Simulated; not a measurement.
# I4Pb4, a composed functional: a self-consistent calculation at fixed positions

Program: an electronic-structure code (development build), plane waves with its own PAW datasets. The cell is a known structure type with other elements put in, at an estimated volume. It was generated, and needn't be a real material.

## Input

Lengths are in Å, energies in eV and positions fractional. Keys for the starting density, mixing and convergence are left out.

```yaml
crystal:
  lattice:
    - [0.0, 4.460751, 0.0]
    - [7.242931, -2.230376, 0.0]
    - [3.242211, 0.0, -10.056094]
  atoms:
    - { symbol: I, position: [0.8596, 0.7192, 0.6153] }
    - { symbol: I, position: [0.1404, 0.2808, 0.3847] }
    - { symbol: Pb, position: [0.1993, 0.3986, 0.7156] }
    - { symbol: Pb, position: [0.8007, 0.6014, 0.2844] }
    - { symbol: Pb, position: [0.825, 0.65, 0.9845] }
    - { symbol: Pb, position: [0.175, 0.35, 0.0155] }
    - { symbol: I, position: [0.5375, 0.075, 0.7832] }
    - { symbol: I, position: [0.4625, 0.925, 0.2168] }
kpoints:
  mp_grid: { grid: [4, 3, 2], shift: [0.0, 0.0, 0.0] }
magnetization:
  spin_polarized: false
scf:
  occupations: { method: fermi_dirac, width: 0.1023 }
  lower_state_search: "off"
hamiltonian:
  pseudopotentials: { kind: paw }
  xc: { exchange: r2scan, correlation: pbesol }
basis:
  ecutwfc: 500
```

## Result

- Free energy: -77895.1438 eV per cell, -9736.8930 eV per atom (its zero depends on the PAW datasets)
- Energy extrapolated to zero smearing: -77895.0660 eV per cell
- Valence electrons: 124
- k-points at the start of the run: 14
- Spin: not polarised

Electrons near each atom are the smooth valence density's integral over a sphere (radii in Å: I 1.40, Pb 1.40). The spheres may overlap, only waves up to 11 Å⁻¹ are summed, and the values aren't ionic charges.

| Atom | Electrons |
|---|---|
| I 1 | 15.08 |
| I 2 | 15.08 |
| Pb 3 | 11.84 |
| Pb 4 | 11.84 |
| Pb 5 | 11.93 |
| Pb 6 | 11.93 |
| I 7 | 15.09 |
| I 8 | 15.09 |

Long-wave Fourier components of the smooth valence density, as its integral over the cell times exp(-iG·r), in electrons:

| h k l | d, Å | Re | Im |
|---|---|---|---|
| 0 0 1 | 10.056 | 2.90 | 0.00 |
| 0 1 0 | 6.894 | -12.2 | 0.00 |
| 0 1 1 | 6.730 | 5.73 | 0.00 |
| 0 0 2 | 5.028 | -20.2 | 0.00 |
| 0 1 -1 | 5.013 | -4.99 | 0.00 |
| 0 1 2 | 4.829 | 3.34 | 0.00 |
| 1 0 0 | 4.244 | 6.26 | 0.00 |
| 1 -1 0 | 4.244 | 6.26 | 0.00 |
| 1 -1 -1 | 4.050 | -12.2 | 0.00 |
| 1 0 1 | 4.050 | -12.2 | 0.00 |
| 1 0 -1 | 3.784 | -6.71 | 0.00 |
| 1 -1 1 | 3.784 | -6.71 | 0.00 |
| 0 2 1 | 3.619 | 22.2 | 0.00 |
| 0 1 -2 | 3.574 | -36.7 | 0.00 |

This state isn't known to be the ground state.
